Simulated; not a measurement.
# Sr2O2Cl4Zr2, PBE: a self-consistent calculation at fixed positions

Program: an electronic-structure code (development build), plane waves with its own PAW datasets. The cell is a stack of two films. It was generated, and needn't be a real material.

## Input

Lengths are in Å, energies in eV and positions fractional. Keys for the starting density, mixing and convergence are left out.

```yaml
crystal:
  lattice:
    - [3.360813, -0.007024, 0.021093]
    - [-1.674323, -2.888758, -0.003193]
    - [0.115541, -0.04651, 18.763]
  atoms:
    - { symbol: Sr, position: [0.65003, 0.164578, 0.11376] }
    - { symbol: Sr, position: [0.265023, 0.492374, 0.275259] }
    - { symbol: O, position: [0.26698, 0.43093, 0.032213] }
    - { symbol: O, position: [0.953577, 0.805964, 0.196389] }
    - { symbol: Cl, position: [0.106566, 0.985448, 0.581792] }
    - { symbol: Cl, position: [0.446438, 0.66556, 0.917628] }
    - { symbol: Zr, position: [0.474945, 0.672462, 0.501823] }
    - { symbol: Zr, position: [0.744901, 0.323045, 0.828273] }
    - { symbol: Cl, position: [0.072057, 0.000369, 0.418139] }
    - { symbol: Cl, position: [0.444763, 0.670321, 0.748156] }
kpoints:
  mp_grid: { grid: [6, 6, 1], shift: [0.0, 0.5, 0.0] }
magnetization:
  spin_polarized: false
scf:
  occupations: { method: fermi_dirac }
  lower_state_search: "off"
hamiltonian:
  pseudopotentials: { kind: paw }
  xc: pbe
basis:
  ecutwfc: 420
```

## Result

- Free energy: -20918.1005 eV per cell, -2091.8100 eV per atom (its zero depends on the PAW datasets)
- Energy extrapolated to zero smearing: -20918.0140 eV per cell
- Valence electrons: 84
- k-points at the start of the run: 18
- Spin: not polarised

Electrons near each atom are the smooth valence density's integral over a sphere (radii in Å: Sr 1.40, O 0.95, Cl 1.28, Zr 1.40). The spheres may overlap, only waves up to 11 Å⁻¹ are summed, and the values aren't ionic charges.

| Atom | Electrons |
|---|---|
| Sr 1 | 8.29 |
| Sr 2 | 8.28 |
| O 3 | 5.51 |
| O 4 | 5.69 |
| Cl 5 | 6.44 |
| Cl 6 | 6.30 |
| Zr 7 | 10.50 |
| Zr 8 | 10.34 |
| Cl 9 | 6.47 |
| Cl 10 | 6.45 |

Long-wave Fourier components of the smooth valence density, as its integral over the cell times exp(-iG·r), in electrons:

| h k l | d, Å | Re | Im |
|---|---|---|---|
| 0 0 1 | 18.762 | 1.45 | -2.07 |
| 0 0 2 | 9.381 | 2.06 | 2.15 |
| 0 0 3 | 6.254 | -20.7 | -0.51 |
| 0 0 4 | 4.690 | 7.23 | -8.34 |
| 0 0 5 | 3.752 | -1.04 | -4.11 |
| 0 0 6 | 3.127 | -3.26 | 0.33 |
| 1 0 0 | 2.911 | -5.69 | -4.74 |
| 1 -1 0 | 2.901 | 4.48 | 9.66 |
| 0 1 0 | 2.892 | -6.34 | 4.22 |
| 1 0 1 | 2.882 | -7.52 | -1.64 |
| 1 0 -1 | 2.871 | 1.76 | 12.0 |
| 1 -1 1 | 2.870 | -9.26 | -3.69 |
| 1 -1 -1 | 2.863 | -7.85 | 5.23 |
| 0 1 1 | 2.861 | -5.68 | -10.8 |

This state isn't known to be the ground state.
